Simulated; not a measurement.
# Al4, r2SCAN: a self-consistent calculation at fixed positions

Program: an electronic-structure code (development build), plane waves with its own PAW datasets. The cell is strained, with displaced atoms. It was generated, and needn't be a real material.

## Input

Lengths are in Å, energies in eV and positions fractional. Keys for the starting density, mixing and convergence are left out.

```yaml
crystal:
  lattice:
    - [-2.904543, -0.021855, 2.91921]
    - [2.915124, -0.007221, 2.929791]
    - [0.007317, 2.954307, -0.014538]
  atoms:
    - { symbol: Al, position: [0.008874, 0.961996, 0.996436] }
    - { symbol: Al, position: [0.997256, 0.480234, 0.457261] }
    - { symbol: Al, position: [0.520558, 0.970678, 0.51212] }
    - { symbol: Al, position: [0.491723, 0.52151, 0.941707] }
kpoints:
  mp_grid: { grid: [5, 4, 6], shift: [0.0, 0.5, 0.0] }
magnetization:
  spin_polarized: false
scf:
  occupations: { method: gaussian, width: 0.0234 }
  lower_state_search: "off"
hamiltonian:
  pseudopotentials: { kind: paw }
  xc: r2scan
basis:
  ecutwfc: 500
```

## Result

- Free energy: -2159.3854 eV per cell, -539.8464 eV per atom (its zero depends on the PAW datasets)
- Energy extrapolated to zero smearing: -2159.3851 eV per cell
- Valence electrons: 12
- k-points at the start of the run: 60
- Spin: not polarised

Electrons near each atom are the smooth valence density's integral over a sphere (radii in Å: Al 1.40). The spheres may overlap, only waves up to 11 Å⁻¹ are summed, and the values aren't ionic charges.

| Atom | Electrons |
|---|---|
| Al 1 | 2.75 |
| Al 2 | 2.72 |
| Al 3 | 2.77 |
| Al 4 | 2.78 |

Long-wave Fourier components of the smooth valence density, as its integral over the cell times exp(-iG·r), in electrons:

| h k l | d, Å | Re | Im |
|---|---|---|---|
| 0 1 0 | 4.133 | -0.04 | 0.62 |
| 1 0 0 | 4.118 | 0.01 | 0.06 |
| 0 0 1 | 2.954 | -0.01 | 0.12 |
| 1 1 0 | 2.924 | -0.01 | -0.05 |
| 1 -1 0 | 2.910 | 0.00 | 0.18 |
| 1 0 -1 | 2.412 | 0.01 | 0.06 |
| 0 1 -1 | 2.407 | 0.03 | 0.03 |
| 0 1 1 | 2.399 | -0.01 | 0.03 |
| 1 0 1 | 2.389 | 0.01 | -0.11 |
| 1 1 -1 | 2.089 | -0.54 | 0.04 |
| 1 -1 -1 | 2.078 | -0.52 | 0.15 |
| 1 1 1 | 2.068 | -0.53 | -0.12 |
| 1 -1 1 | 2.068 | -0.56 | -0.01 |
| 0 2 0 | 2.067 | -0.55 | -0.11 |

This state isn't known to be the ground state.
